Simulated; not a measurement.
# Pb2Al2Sr, ωPBEh: a self-consistent calculation at fixed positions

Program: an electronic-structure code (development build), plane waves with its own PAW datasets. The cell is a crystal's, with a point defect. It was generated, and needn't be a real material.

## Input

Lengths are in Å, energies in eV and positions fractional. Keys for the starting density, mixing and convergence are left out.

```yaml
crystal:
  lattice:
    - [-0.04161, 4.477219, 0.014227]
    - [4.50279, -0.04161, 0.069995]
    - [2.142782, 2.199957, -5.526219]
  atoms:
    - { symbol: Pb, position: [0.398166, 0.362533, 0.202219] }
    - { symbol: Al, position: [0.655292, 0.587976, 0.762862] }
    - { symbol: Sr, position: [0.029641, 0.052799, 0.006932] }
    - { symbol: Pb, position: [0.690279, 0.177902, 0.484291] }
    - { symbol: Al, position: [0.330362, 0.681341, 0.382819] }
kpoints:
  mp_grid: { grid: [3, 3, 2], shift: [0, 0, 0] }
magnetization:
  spin_polarized: false
scf:
  occupations: { method: methfessel_paxton, width: 0.0143 }
hamiltonian:
  pseudopotentials: { kind: paw }
  xc: wpbeh
basis:
  ecutwfc: 420
```

## Result

The hybrid ran on the mesh above. Its free energy and density were then corrected to a 4×4×3 mesh, by adding the change that a PBE run showed between the two meshes.

- Free energy: -28412.3422 eV per cell, -5682.4684 eV per atom (its zero depends on the PAW datasets)
- Valence electrons: 44
- k-points at the start of the run: 10
- Spin: not polarised

Electrons near each atom are the smooth valence density's integral over a sphere (radii in Å: Pb 1.40, Al 1.40, Sr 1.40). The spheres may overlap, only waves up to 11 Å⁻¹ are summed, and the values aren't ionic charges.

| Atom | Electrons |
|---|---|
| Pb 1 | 12.82 |
| Al 2 | 2.18 |
| Sr 3 | 8.19 |
| Pb 4 | 12.41 |
| Al 5 | 2.70 |

Long-wave Fourier components of the smooth valence density, as its integral over the cell times exp(-iG·r), in electrons:

| h k l | d, Å | Re | Im |
|---|---|---|---|
| 0 0 1 | 5.566 | -1.65 | -11.7 |
| 0 1 0 | 4.219 | 2.28 | -16.7 |
| 1 0 0 | 4.163 | -6.59 | 2.02 |
| 1 0 1 | 4.144 | 1.23 | -3.75 |
| 0 1 1 | 4.128 | -7.82 | 8.28 |
| 1 -1 0 | 3.204 | 4.94 | -0.14 |
| 1 1 1 | 3.145 | 7.12 | -7.54 |
| 0 1 -1 | 2.908 | 5.68 | -0.62 |
| 1 0 -1 | 2.866 | 9.23 | -13.9 |
| 1 0 2 | 2.847 | 3.02 | 11.0 |
| 0 1 2 | 2.820 | 8.84 | -0.76 |
| 1 -1 1 | 2.798 | 12.3 | -6.22 |
| 0 0 2 | 2.783 | 4.82 | -2.57 |
| 1 1 0 | 2.770 | 9.04 | 9.56 |

This state isn't known to be the ground state.
